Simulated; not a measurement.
# KCl4OH, r2SCAN: a self-consistent calculation at fixed positions

Program: an electronic-structure code (development build), plane waves with its own PAW datasets. The system is an isolated atom, molecule or cluster in a periodic box.

## Input

Lengths are in Å, energies in eV and positions fractional. Keys for the starting density, mixing and convergence are left out.

```yaml
crystal:
  lattice:
    - [16.112141, 0.0, 0.0]
    - [0.0, 15.037578, 0.0]
    - [0.0, 0.0, 14.952784]
  atoms:
    - { symbol: K, position: [0.509761508, 0.463571783, 0.51188735] }
    - { symbol: Cl, position: [0.445126145, 0.396456328, 0.349088565] }
    - { symbol: Cl, position: [0.508818956, 0.652879868, 0.548901485] }
    - { symbol: Cl, position: [0.57216252, 0.347120132, 0.650911435] }
    - { symbol: Cl, position: [0.676030271, 0.483152733, 0.43421526] }
    - { symbol: O, position: [0.364859729, 0.457785744, 0.587623182] }
    - { symbol: H, position: [0.323969729, 0.502640986, 0.578635031] }
kpoints:
  mp_grid: { grid: [1, 1, 1], shift: [0.0, 0.0, 0.0] }
magnetization:
  spin_polarized: false
scf:
  occupations: { method: fermi_dirac }
  lower_state_search: "off"
hamiltonian:
  pseudopotentials: { kind: paw }
  xc: r2scan
basis:
  ecutwfc: 500
```

## Result

- Free energy: -6456.7278 eV per cell, -922.3897 eV per atom (its zero depends on the PAW datasets)
- Energy extrapolated to zero smearing: -6456.2480 eV per cell
- Valence electrons: 44
- k-points at the start of the run: 1
- Spin: not polarised

Electrons near each atom are the smooth valence density's integral over a sphere (radii in Å: K 1.40, Cl 1.28, O 0.95, H 0.66). The spheres may overlap, only waves up to 11 Å⁻¹ are summed, and the values aren't ionic charges.

| Atom | Electrons |
|---|---|
| K 1 | 7.88 |
| Cl 2 | 5.93 |
| Cl 3 | 5.93 |
| Cl 4 | 5.92 |
| Cl 5 | 5.91 |
| O 6 | 5.58 |
| H 7 | 1.09 |

Long-wave Fourier components of the smooth valence density, as its integral over the cell times exp(-iG·r), in electrons:

| h k l | d, Å | Re | Im |
|---|---|---|---|
| 1 0 0 | 16.112 | -35.5 | 2.45 |
| 0 1 0 | 15.038 | -35.1 | -8.41 |
| 0 0 1 | 14.953 | -35.1 | 3.53 |
| 1 1 0 | 10.993 | 27.8 | 5.02 |
| 1 -1 0 | 10.993 | 27.2 | -7.96 |
| 1 0 1 | 10.960 | 29.0 | -5.72 |
| 1 0 -1 | 10.960 | 27.5 | 1.21 |
| 0 1 1 | 10.603 | 28.8 | 2.89 |
| 0 1 -1 | 10.603 | 28.4 | 5.47 |
| 1 1 1 | 8.857 | -24.1 | 2.28 |
| 1 1 -1 | 8.857 | -20.4 | -4.71 |
| 1 -1 1 | 8.857 | -24.6 | 3.91 |
| 1 -1 -1 | 8.857 | -20.1 | 5.04 |
| 2 0 0 | 8.056 | 18.1 | -1.24 |

This state isn't known to be the ground state.
